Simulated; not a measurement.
# Lu2Mo6, r2SCAN: a self-consistent calculation at fixed positions

Program: an electronic-structure code (development build), plane waves with its own PAW datasets. The cell is a known structure type with other elements put in, at an estimated volume. It was generated, and needn't be a real material.

## Input

Lengths are in Å, energies in eV and positions fractional. Keys for the starting density, mixing and convergence are left out.

```yaml
crystal:
  lattice:
    - [5.10989555, 0.0, 0.0]
    - [0.0, 5.10989555, 0.0]
    - [0.0, 0.0, 5.10989555]
  atoms:
    - { symbol: Lu, position: [0.0, 0.0, 0.0] }
    - { symbol: Lu, position: [0.5, 0.5, 0.5] }
    - { symbol: Mo, position: [0.25, 0.0, 0.5] }
    - { symbol: Mo, position: [0.5, 0.75, 0.0] }
    - { symbol: Mo, position: [0.75, 0.0, 0.5] }
    - { symbol: Mo, position: [0.5, 0.25, 0.0] }
    - { symbol: Mo, position: [0.0, 0.5, 0.75] }
    - { symbol: Mo, position: [0.0, 0.5, 0.25] }
kpoints:
  mp_grid: { grid: [4, 4, 4], shift: [0.0, 0.0, 0.0] }
magnetization:
  spin_polarized: false
scf:
  occupations: { method: fermi_dirac, width: 0.0222 }
  lower_state_search: "off"
hamiltonian:
  pseudopotentials: { kind: paw }
  xc: r2scan
basis:
  ecutwfc: 500
```

## Result

- Free energy: -59289.4295 eV per cell, -7411.1787 eV per atom (its zero depends on the PAW datasets)
- Energy extrapolated to zero smearing: -59289.4259 eV per cell
- Valence electrons: 134
- k-points at the start of the run: 10
- Spin: not polarised

Electrons near each atom are the smooth valence density's integral over a sphere (radii in Å: Lu 1.40, Mo 1.40). The spheres may overlap, only waves up to 11 Å⁻¹ are summed, and the values aren't ionic charges.

| Atom | Electrons |
|---|---|
| Lu 1 | 23.47 |
| Lu 2 | 23.47 |
| Mo 3 | 12.81 |
| Mo 4 | 12.81 |
| Mo 5 | 12.81 |
| Mo 6 | 12.81 |
| Mo 7 | 12.81 |
| Mo 8 | 12.81 |

Long-wave Fourier components of the smooth valence density, as its integral over the cell times exp(-iG·r), in electrons:

| h k l | d, Å | Re | Im |
|---|---|---|---|
| 0 1 1 | 3.613 | 19.7 | 0.00 |
| 0 1 -1 | 3.613 | 19.7 | 0.00 |
| 1 0 1 | 3.613 | 19.7 | 0.00 |
| 1 0 -1 | 3.613 | 19.7 | 0.00 |
| 1 1 0 | 3.613 | 19.7 | 0.00 |
| 1 -1 0 | 3.613 | 19.7 | 0.00 |
| 0 0 2 | 2.555 | 43.7 | 0.00 |
| 0 2 0 | 2.555 | 43.7 | 0.00 |
| 2 0 0 | 2.555 | 43.7 | 0.00 |
| 0 1 2 | 2.285 | 21.5 | 0.00 |
| 0 1 -2 | 2.285 | 21.5 | 0.00 |
| 0 2 1 | 2.285 | -21.5 | 0.00 |
| 0 2 -1 | 2.285 | -21.5 | 0.00 |
| 1 0 2 | 2.285 | -21.5 | 0.00 |

This state isn't known to be the ground state.
